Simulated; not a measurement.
# KB2O5Co, LDA: a self-consistent calculation at fixed positions

Program: an electronic-structure code (development build), plane waves with its own PAW datasets. The cell is a known structure type with other elements put in, at an estimated volume. It was generated, and needn't be a real material.

## Input

Lengths are in Å, energies in eV and positions fractional. Keys for the starting density, mixing and convergence are left out.

```yaml
crystal:
  lattice:
    - [3.22787556, 4.56183222, 0.0]
    - [3.22787556, -4.56183222, 0.0]
    - [0.42281452, 0.0, -3.93041289]
  atoms:
    - { symbol: K, position: [0.0, 0.0, 0.0] }
    - { symbol: B, position: [0.4879, 0.8705, 0.6] }
    - { symbol: B, position: [0.1295, 0.5121, 0.4] }
    - { symbol: O, position: [0.238, 0.762, 0.5] }
    - { symbol: O, position: [0.5411, 0.0853, 0.757] }
    - { symbol: O, position: [0.9147, 0.4589, 0.243] }
    - { symbol: O, position: [0.6666, 0.7608, 0.535] }
    - { symbol: O, position: [0.2392, 0.3334, 0.465] }
    - { symbol: Co, position: [0.5898, 0.4102, 0.5] }
kpoints:
  mp_grid: { grid: [4, 4, 5], shift: [0.0, 0.0, 0.5] }
magnetization:
  spin_polarized: true
  magnetic_field: -6.31
scf:
  occupations: { method: fermi_dirac, width: 0.0737 }
hamiltonian:
  pseudopotentials: { kind: paw }
  xc: lda
basis:
  ecutwfc: 420
```

## Result

- Free energy: -9638.6537 eV per cell, -1070.9615 eV per atom (its zero depends on the PAW datasets)
- Energy extrapolated to zero smearing: -9638.6196 eV per cell
- Valence electrons: 62
- k-points at the start of the run: 27
- Spin: collinear
- Total spin moment of the cell: about -2.0 μB

Electrons near each atom are the smooth valence density's integral over a sphere (radii in Å: K 1.40, B 1.15, O 0.95, Co 1.39). The spheres may overlap, only waves up to 11 Å⁻¹ are summed, and the values aren't ionic charges. The spin moments are the program's own, from other spheres that don't overlap.

| Atom | Electrons | Spin moment, μB |
|---|---|---|
| K 1 | 7.86 | 0.00 |
| B 2 | 5.42 | 0.00 |
| B 3 | 5.42 | 0.00 |
| O 4 | 5.95 | -0.01 |
| O 5 | 5.81 | -0.04 |
| O 6 | 5.81 | -0.04 |
| O 7 | 5.81 | -0.03 |
| O 8 | 5.81 | -0.03 |
| Co 9 | 16.99 | -1.60 |

Long-wave Fourier components of the smooth valence density, as its integral over the cell times exp(-iG·r), in electrons:

| h k l | d, Å | Re | Im |
|---|---|---|---|
| 0 1 0 | 5.250 | -8.64 | -4.35 |
| 1 0 0 | 5.250 | -8.64 | 4.35 |
| 1 -1 0 | 4.562 | 3.43 | -8.38 |
| 0 0 1 | 3.930 | -24.9 | 0.00 |
| 0 1 1 | 3.287 | 17.1 | 11.0 |
| 1 0 1 | 3.287 | 17.1 | -11.0 |
| 1 1 0 | 3.209 | 6.32 | 0.00 |
| 0 1 -1 | 3.022 | 18.6 | -9.42 |
| 1 0 -1 | 3.022 | 18.6 | 9.42 |
| 1 -1 1 | 2.978 | -2.12 | 5.55 |
| 1 -1 -1 | 2.978 | -2.12 | 5.55 |
| 1 -2 0 | 2.748 | 5.93 | 11.8 |
| 2 -1 0 | 2.748 | 5.93 | 11.8 |
| 1 1 1 | 2.627 | -7.69 | 0.00 |

This state isn't known to be the ground state.
